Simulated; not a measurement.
# Yb4Fe8, PBE +U: a self-consistent calculation at fixed positions

Program: an electronic-structure code (development build), plane waves with its own PAW datasets. The cell matches entry 1523019 of the Crystallography Open Database, at 0.963 times its volume per atom.

## Input

Lengths are in Å, energies in eV and positions fractional. Keys for the starting density, mixing and convergence are left out.

```yaml
crystal:
  lattice:
    - [3.57051255, 3.57051255, 7.14102511]
    - [-3.57051255, 3.57051255, 0.0]
    - [3.57051255, 3.57051255, 0.0]
  atoms:
    - { symbol: Yb, position: [0.0, 0.0, 0.0], spin: 1.0 }
    - { symbol: Yb, position: [0.5, 0.5, 0.0], spin: 1.0 }
    - { symbol: Yb, position: [0.25, 0.0, 0.25], spin: 1.0 }
    - { symbol: Yb, position: [0.75, 0.5, 0.25], spin: 1.0 }
    - { symbol: Fe, position: [0.125, 0.5, 0.625], spin: 4.0 }
    - { symbol: Fe, position: [0.625, 0.0, 0.625], spin: 4.0 }
    - { symbol: Fe, position: [0.375, 0.75, 0.625], spin: 4.0 }
    - { symbol: Fe, position: [0.875, 0.25, 0.625], spin: 4.0 }
    - { symbol: Fe, position: [0.125, 0.5, 0.125], spin: 4.0 }
    - { symbol: Fe, position: [0.625, 0.0, 0.125], spin: 4.0 }
    - { symbol: Fe, position: [0.375, 0.25, 0.625], spin: 4.0 }
    - { symbol: Fe, position: [0.875, 0.75, 0.625], spin: 4.0 }
kpoints:
  mp_grid: { grid: [3, 4, 5], shift: [0.5, 0.0, 0.5] }
magnetization:
  spin_polarized: true
scf:
  occupations: { method: fermi_dirac }
hamiltonian:
  pseudopotentials: { kind: paw }
  xc: pbe
  hubbard:
    projectors: all-electron-ortho-atomic
    sites:
      - { species: Fe, l: d, u_eff: 2.96 }
      - { species: Yb, l: f, u_eff: 4.39 }
basis:
  ecutwfc: 420
```

## Result

- Free energy: -91003.2881 eV per cell, -7583.6073 eV per atom (its zero depends on the PAW datasets)
- Energy extrapolated to zero smearing: -91003.1230 eV per cell
- Valence electrons: 224
- k-points at the start of the run: 31 (the crystal's symmetry wasn't imposed)
- Spin: collinear

Electrons near each atom are the smooth valence density's integral over a sphere (radii in Å: Yb 1.40, Fe 1.40). The spheres may overlap, only waves up to 11 Å⁻¹ are summed, and the values aren't ionic charges. The spin moments are the program's own, from other spheres that don't overlap.

| Atom | Electrons | Spin moment, μB |
|---|---|---|
| Yb 1 | 22.41 | -0.07 |
| Yb 2 | 22.41 | -0.07 |
| Yb 3 | 22.41 | -0.07 |
| Yb 4 | 22.41 | -0.07 |
| Fe 5 | 15.83 | 2.59 |
| Fe 6 | 15.83 | 2.59 |
| Fe 7 | 15.83 | 2.59 |
| Fe 8 | 15.83 | 2.59 |
| Fe 9 | 15.83 | 2.59 |
| Fe 10 | 15.83 | 2.59 |
| Fe 11 | 15.83 | 2.59 |
| Fe 12 | 15.83 | 2.59 |

Long-wave Fourier components of the smooth valence density, as its integral over the cell times exp(-iG·r), in electrons:

| h k l | d, Å | Re | Im |
|---|---|---|---|
| 1 1 0 | 4.123 | 1.03 | -1.03 |
| 1 -1 0 | 4.123 | 1.03 | -1.03 |
| 0 0 1 | 4.123 | 1.03 | -1.03 |
| 2 0 1 | 4.123 | 1.03 | 1.03 |
| 1 -1 -1 | 2.525 | 58.9 | 0.00 |
| 3 1 1 | 2.525 | 58.9 | 0.00 |
| 1 1 -1 | 2.525 | 58.9 | 0.00 |
| 3 -1 1 | 2.525 | 58.9 | 0.00 |
| 0 2 0 | 2.525 | 58.9 | 0.00 |
| 2 0 2 | 2.525 | 58.9 | 0.00 |
| 2 0 -1 | 2.153 | 51.2 | -51.2 |
| 3 1 0 | 2.153 | 51.2 | 51.2 |
| 3 -1 0 | 2.153 | 51.1 | 51.1 |
| 4 0 1 | 2.153 | 51.1 | -51.1 |

This state isn't known to be the ground state.
